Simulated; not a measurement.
# S4ZnIn2, PBE: a self-consistent calculation at fixed positions

Program: an electronic-structure code (development build), plane waves with its own PAW datasets. The cell is strained, with displaced atoms. It was generated, and needn't be a real material.

## Input

Lengths are in Å, energies in eV and positions fractional. Keys for the starting density, mixing and convergence are left out.

```yaml
crystal:
  lattice:
    - [3.88496, -0.021501, -0.019098]
    - [-1.961101, 3.395086, -0.005507]
    - [-2.009967, 1.08308, 12.423734]
  atoms:
    - { symbol: S, position: [0.44583, 0.49834, 0.368469] }
    - { symbol: S, position: [0.337883, 0.66264, 0.879499] }
    - { symbol: S, position: [0.907109, 0.175005, 0.590745] }
    - { symbol: S, position: [0.982619, 0.912616, 0.109503] }
    - { symbol: Zn, position: [0.362374, 0.633924, 0.196678] }
    - { symbol: In, position: [0.148898, 0.88013, 0.475164] }
    - { symbol: In, position: [0.98381, 0.061093, 0.807585] }
kpoints:
  mp_grid: { grid: [5, 5, 2], shift: [0.5, 0.5, 0.5] }
magnetization:
  spin_polarized: false
scf:
  occupations: { method: fermi_dirac }
  lower_state_search: "off"
hamiltonian:
  pseudopotentials: { kind: paw }
  xc: pbe
basis:
  ecutwfc: 420
```

## Result

- Free energy: -18125.7939 eV per cell, -2589.3991 eV per atom (its zero depends on the PAW datasets)
- Energy extrapolated to zero smearing: -18125.7789 eV per cell
- Valence electrons: 62
- k-points at the start of the run: 25
- Spin: not polarised

Electrons near each atom are the smooth valence density's integral over a sphere (radii in Å: S 1.32, Zn 1.40, In 1.40). The spheres may overlap, only waves up to 11 Å⁻¹ are summed, and the values aren't ionic charges.

| Atom | Electrons |
|---|---|
| S 1 | 5.49 |
| S 2 | 5.41 |
| S 3 | 5.30 |
| S 4 | 5.23 |
| Zn 5 | 11.38 |
| In 6 | 11.44 |
| In 7 | 11.57 |

Long-wave Fourier components of the smooth valence density, as its integral over the cell times exp(-iG·r), in electrons:

| h k l | d, Å | Re | Im |
|---|---|---|---|
| 0 0 1 | 12.418 | -4.12 | -2.23 |
| 0 0 2 | 6.209 | -3.23 | 4.28 |
| 0 0 3 | 4.139 | -25.6 | -2.52 |
| 0 1 0 | 3.373 | 7.00 | 10.7 |
| 1 -1 -1 | 3.373 | 2.95 | 7.08 |
| 1 0 0 | 3.336 | 8.38 | -14.2 |
| 1 -1 0 | 3.328 | 9.06 | 9.98 |
| 0 1 1 | 3.324 | 7.25 | 13.1 |
| 1 0 -1 | 3.308 | 4.99 | -10.5 |
| 0 1 -1 | 3.190 | -13.6 | -10.7 |
| 1 -1 -2 | 3.186 | -8.24 | -20.1 |
| 1 0 1 | 3.142 | -10.2 | 14.4 |
| 0 0 4 | 3.105 | -0.69 | 1.77 |
| 1 -1 1 | 3.077 | 2.47 | 12.5 |

This state isn't known to be the ground state.
